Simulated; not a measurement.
# Te4Zr2, a composed functional: a self-consistent calculation at fixed positions

Program: an electronic-structure code (development build), plane waves with its own PAW datasets. The cell is a known structure type with other elements put in, at an estimated volume. It was generated, and needn't be a real material.

## Input

Lengths are in Å, energies in eV and positions fractional. Keys for the starting density, mixing and convergence are left out.

```yaml
crystal:
  lattice:
    - [4.349221, 0.0, 0.0]
    - [0.0, 4.349221, 0.0]
    - [0.0, 0.0, 8.775419]
  atoms:
    - { symbol: Te, position: [0.0, 0.0, 0.0] }
    - { symbol: Te, position: [0.5, 0.5, 0.0] }
    - { symbol: Te, position: [0.5, 0.0, 0.625] }
    - { symbol: Te, position: [0.0, 0.5, 0.375] }
    - { symbol: Zr, position: [0.5, 0.0, 0.26] }
    - { symbol: Zr, position: [0.0, 0.5, 0.74] }
kpoints:
  mp_grid: { grid: [4, 4, 2], shift: [0.5, 0.5, 0.5] }
magnetization:
  spin_polarized: false
scf:
  occupations: { method: fermi_dirac, width: 0.0741 }
  lower_state_search: "off"
hamiltonian:
  pseudopotentials: { kind: paw }
  xc: { exchange: r2scan, correlation: pbesol }
basis:
  ecutwfc: 500
```

## Result

- Free energy: -36424.9090 eV per cell, -6070.8182 eV per atom (its zero depends on the PAW datasets)
- Energy extrapolated to zero smearing: -36424.8657 eV per cell
- Valence electrons: 88
- k-points at the start of the run: 3
- Spin: not polarised

Electrons near each atom are the smooth valence density's integral over a sphere (radii in Å: Te 1.40, Zr 1.40). The spheres may overlap, only waves up to 11 Å⁻¹ are summed, and the values aren't ionic charges.

| Atom | Electrons |
|---|---|
| Te 1 | 14.20 |
| Te 2 | 14.20 |
| Te 3 | 14.16 |
| Te 4 | 14.16 |
| Zr 5 | 9.73 |
| Zr 6 | 9.73 |

Long-wave Fourier components of the smooth valence density, as the integral over the cell of the density times exp(-iG·r), in electrons:

| h k l | d, Å | Re | Im |
|---|---|---|---|
| 0 0 1 | 8.775 | 7.29 | 0.00 |
| 0 0 2 | 4.388 | 8.05 | 0.00 |
| 0 1 1 | 3.897 | 0.00 | 1.19 |
| 0 1 -1 | 3.897 | 0.00 | -1.19 |
| 1 0 1 | 3.897 | 0.00 | -1.19 |
| 1 0 -1 | 3.897 | 0.00 | 1.19 |
| 0 1 2 | 3.089 | 0.00 | -18.0 |
| 0 1 -2 | 3.089 | 0.00 | 18.0 |
| 1 0 2 | 3.089 | 0.00 | 18.0 |
| 1 0 -2 | 3.089 | 0.00 | -18.0 |
| 1 1 0 | 3.075 | -11.9 | 0.00 |
| 1 -1 0 | 3.075 | -11.9 | 0.00 |
| 0 0 3 | 2.925 | 33.3 | 0.00 |
| 1 1 1 | 2.902 | 31.9 | 0.00 |

This state isn't known to be the ground state.
